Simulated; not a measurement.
# CsO10Ba2Nb3, PBE: a self-consistent calculation at fixed positions

Program: an electronic-structure code (development build), plane waves with its own PAW datasets. The cell is strained, with displaced atoms. It was generated, and needn't be a real material.

## Input

Lengths are in Å, energies in eV and positions fractional. Keys for the starting density, mixing and convergence are left out.

```yaml
crystal:
  lattice:
    - [4.011675, 0.030971, 0.006248]
    - [0.030971, 3.75453, -0.040895]
    - [0.024477, -0.160215, 15.960489]
  atoms:
    - { symbol: Cs, position: [0.507792, 0.500295, 0.496076] }
    - { symbol: O, position: [0.025266, 0.955767, 0.401338] }
    - { symbol: O, position: [0.953676, 0.001598, 0.604346] }
    - { symbol: O, position: [0.028428, 0.49695, 0.267931] }
    - { symbol: O, position: [0.494584, 0.968591, 0.259563] }
    - { symbol: O, position: [0.99163, 0.500067, 0.733704] }
    - { symbol: O, position: [0.463164, 0.977492, 0.723603] }
    - { symbol: Ba, position: [0.509356, 0.505934, 0.145746] }
    - { symbol: Ba, position: [0.523057, 0.46304, 0.867995] }
    - { symbol: Nb, position: [0.970789, 0.023737, 0.283324] }
    - { symbol: Nb, position: [0.021465, 0.010876, 0.727887] }
    - { symbol: O, position: [0.983269, 0.987419, 0.130674] }
    - { symbol: O, position: [0.017237, 0.005776, 0.871614] }
    - { symbol: O, position: [0.999406, 0.509833, 0.010728] }
    - { symbol: O, position: [0.544218, 0.03136, 0.008929] }
    - { symbol: Nb, position: [0.029267, 0.966123, 0.993822] }
kpoints:
  mp_grid: { grid: [5, 5, 2], shift: [0.0, 0.5, 0.0] }
magnetization:
  spin_polarized: false
scf:
  occupations: { method: fermi_dirac }
  lower_state_search: "off"
hamiltonian:
  pseudopotentials: { kind: paw }
  xc: pbe
basis:
  ecutwfc: 420
```

## Result

- Free energy: -36915.6520 eV per cell, -2307.2282 eV per atom (its zero depends on the PAW datasets)
- Energy extrapolated to zero smearing: -36915.6122 eV per cell
- Valence electrons: 128
- k-points at the start of the run: 26
- Spin: not polarised

Electrons near each atom are the smooth valence density's integral over a sphere (radii in Å: Cs 1.40, O 0.95, Ba 1.40, Nb 1.40). The spheres may overlap, only waves up to 11 Å⁻¹ are summed, and the values aren't ionic charges.

| Atom | Electrons |
|---|---|
| Cs 1 | 6.70 |
| O 2 | 5.58 |
| O 3 | 5.51 |
| O 4 | 5.86 |
| O 5 | 5.76 |
| O 6 | 5.87 |
| O 7 | 5.79 |
| Ba 8 | 7.50 |
| Ba 9 | 7.47 |
| Nb 10 | 12.15 |
| Nb 11 | 12.52 |
| O 12 | 5.65 |
| O 13 | 5.75 |
| O 14 | 5.90 |
| O 15 | 5.75 |
| Nb 16 | 12.40 |

Long-wave Fourier components of the smooth valence density, as its integral over the cell times exp(-iG·r), in electrons:

| h k l | d, Å | Re | Im |
|---|---|---|---|
| 0 0 1 | 15.958 | 19.6 | -0.84 |
| 0 0 2 | 7.979 | -13.9 | 0.20 |
| 0 0 3 | 5.319 | 15.5 | -0.47 |
| 1 0 0 | 4.011 | 30.8 | 0.20 |
| 0 0 4 | 3.989 | 25.8 | 1.89 |
| 1 0 1 | 3.893 | 4.29 | 1.15 |
| 1 0 -1 | 3.887 | 0.86 | -1.22 |
| 0 1 0 | 3.754 | 30.1 | 1.51 |
| 0 1 -1 | 3.671 | 0.50 | -1.56 |
| 0 1 1 | 3.637 | 3.83 | 0.77 |
| 1 0 2 | 3.589 | -4.91 | 4.03 |
| 1 0 -2 | 3.579 | -9.09 | -0.59 |
| 0 1 -2 | 3.424 | -7.24 | 1.32 |
| 0 1 2 | 3.369 | -5.88 | 1.54 |

This state isn't known to be the ground state.
